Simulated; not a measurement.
# S2NaRe, a composed functional: a self-consistent calculation at fixed positions

Program: an electronic-structure code (development build), plane waves with its own PAW datasets. The cell is a known structure type with other elements put in, at an estimated volume. It was generated, and needn't be a real material.

## Input

Lengths are in Å, energies in eV and positions fractional. Keys for the starting density, mixing and convergence are left out.

```yaml
crystal:
  lattice:
    - [3.50246684, 0.0, 0.0]
    - [-1.75123293, 3.03322614, 0.0]
    - [-1.75123293, 1.01107538, 6.50932913]
  atoms:
    - { symbol: S, position: [0.264, 0.736, 0.792] }
    - { symbol: S, position: [0.736, 0.264, 0.208] }
    - { symbol: Na, position: [0.5, 0.5, 0.5] }
    - { symbol: Re, position: [0.0, 0.0, 0.0], spin: 2.0 }
kpoints:
  mp_grid: { grid: [4, 4, 2], shift: [0, 0, 0] }
magnetization:
  spin_polarized: true
scf:
  occupations: { method: fermi_dirac }
hamiltonian:
  pseudopotentials: { kind: paw }
  xc:
    exchange: hjs_pbesol
    correlation: pbesol
    exx: { coeff: 0.338, omega: 0.162 }
basis:
  ecutwfc: 420
```

## Result

The hybrid ran on the mesh above. Its free energy and density were then corrected to a 6×6×3 mesh, by adding the change that a PBEsol run showed between the two meshes.

- Free energy: -14052.2157 eV per cell, -3513.0539 eV per atom (its zero depends on the PAW datasets)
- Valence electrons: 36
- k-points at the start of the run: 14
- Spin: collinear
- Total spin moment of the cell: about 1.8 μB

Electrons near each atom are the smooth valence density's integral over a sphere (radii in Å: S 1.32, Na 1.40, Re 1.40). The spheres may overlap, only waves up to 11 Å⁻¹ are summed, and the values aren't ionic charges. The spin moments are the program's own, from other spheres that don't overlap.

| Atom | Electrons | Spin moment, μB |
|---|---|---|
| S 1 | 5.61 | 0.06 |
| S 2 | 5.61 | 0.06 |
| Na 3 | 8.36 | 0.01 |
| Re 4 | 13.71 | 1.40 |

Long-wave Fourier components of the smooth valence density, as its integral over the cell times exp(-iG·r), in electrons:

| h k l | d, Å | Re | Im |
|---|---|---|---|
| 0 0 1 | 6.509 | 7.42 | 0.00 |
| 0 0 2 | 3.255 | 10.5 | 0.00 |
| 1 -1 -1 | 2.997 | 1.13 | 0.00 |
| 0 1 0 | 2.997 | 1.13 | 0.00 |
| 1 0 0 | 2.997 | 1.13 | 0.00 |
| 1 -1 0 | 2.897 | 9.56 | 0.00 |
| 0 1 1 | 2.897 | 9.55 | 0.00 |
| 1 0 -1 | 2.897 | 9.55 | 0.00 |
| 1 -1 -2 | 2.576 | 16.6 | 0.00 |
| 0 1 -1 | 2.576 | 16.6 | 0.00 |
| 1 0 1 | 2.576 | 16.6 | 0.00 |
| 1 -1 1 | 2.396 | -1.15 | 0.00 |
| 1 0 -2 | 2.396 | -1.16 | 0.00 |
| 0 1 2 | 2.396 | -1.16 | 0.00 |

This state isn't known to be the ground state.
